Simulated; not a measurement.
# PdPtF6, r2SCAN: a self-consistent calculation at fixed positions

Program: an electronic-structure code (development build), plane waves with its own PAW datasets. The cell is strained, with displaced atoms. It was generated, and needn't be a real material.

## Input

Lengths are in Å, energies in eV and positions fractional. Keys for the starting density, mixing and convergence are left out.

```yaml
crystal:
  lattice:
    - [4.878183, -0.031197, -0.05042]
    - [-2.466109, 4.323283, 0.012379]
    - [-0.029746, -2.88582, 4.626095]
  atoms:
    - { symbol: Pd, position: [0.007242, 0.012568, 0.020635] }
    - { symbol: Pt, position: [0.521608, 0.99049, 0.476062] }
    - { symbol: F, position: [0.285632, 0.19171, 0.741954] }
    - { symbol: F, position: [0.546878, 0.819149, 0.732658] }
    - { symbol: F, position: [0.916945, 0.489568, 0.76663] }
    - { symbol: F, position: [0.724537, 0.819523, 0.292765] }
    - { symbol: F, position: [0.453562, 0.175846, 0.291033] }
    - { symbol: F, position: [0.103446, 0.550052, 0.268349] }
kpoints:
  mp_grid: { grid: [5, 5, 4], shift: [0.0, 0.5, 0.0] }
magnetization:
  spin_polarized: false
scf:
  occupations: { method: fermi_dirac }
  lower_state_search: "off"
hamiltonian:
  pseudopotentials: { kind: paw }
  xc: r2scan
basis:
  ecutwfc: 500
```

## Result

- Free energy: -24372.5776 eV per cell, -3046.5722 eV per atom (its zero depends on the PAW datasets)
- Energy extrapolated to zero smearing: -24372.4510 eV per cell
- Valence electrons: 78
- k-points at the start of the run: 51
- Spin: not polarised

Electrons near each atom are the smooth valence density's integral over a sphere (radii in Å: Pd 1.40, Pt 1.40, F 0.96). The spheres may overlap, only waves up to 11 Å⁻¹ are summed, and the values aren't ionic charges.

| Atom | Electrons |
|---|---|
| Pd 1 | 16.94 |
| Pt 2 | 18.52 |
| F 3 | 6.69 |
| F 4 | 6.72 |
| F 5 | 6.72 |
| F 6 | 6.97 |
| F 7 | 6.86 |
| F 8 | 6.77 |

Long-wave Fourier components of the smooth valence density, as the integral over the cell of the density times exp(-iG·r), in electrons:

| h k l | d, Å | Re | Im |
|---|---|---|---|
| 0 0 1 | 4.617 | -3.67 | -3.38 |
| 0 1 -1 | 4.120 | -3.54 | 1.91 |
| 1 -1 0 | 4.096 | -2.05 | 2.36 |
| 1 0 0 | 4.014 | -3.01 | 0.51 |
| 0 1 0 | 3.647 | 23.4 | 1.02 |
| 1 0 -1 | 3.638 | 25.4 | -2.46 |
| 1 -1 1 | 3.609 | 23.5 | -1.50 |
| 1 -1 -1 | 2.709 | 18.9 | -2.40 |
| 0 1 -2 | 2.707 | 21.5 | -0.79 |
| 1 0 1 | 2.650 | 23.0 | -2.03 |
| 1 -2 1 | 2.488 | 3.28 | -0.06 |
| 1 1 -1 | 2.461 | 5.26 | -1.89 |
| 2 -1 0 | 2.439 | 4.43 | -2.65 |
| 1 0 -2 | 2.338 | 5.67 | 6.14 |

This state isn't known to be the ground state.
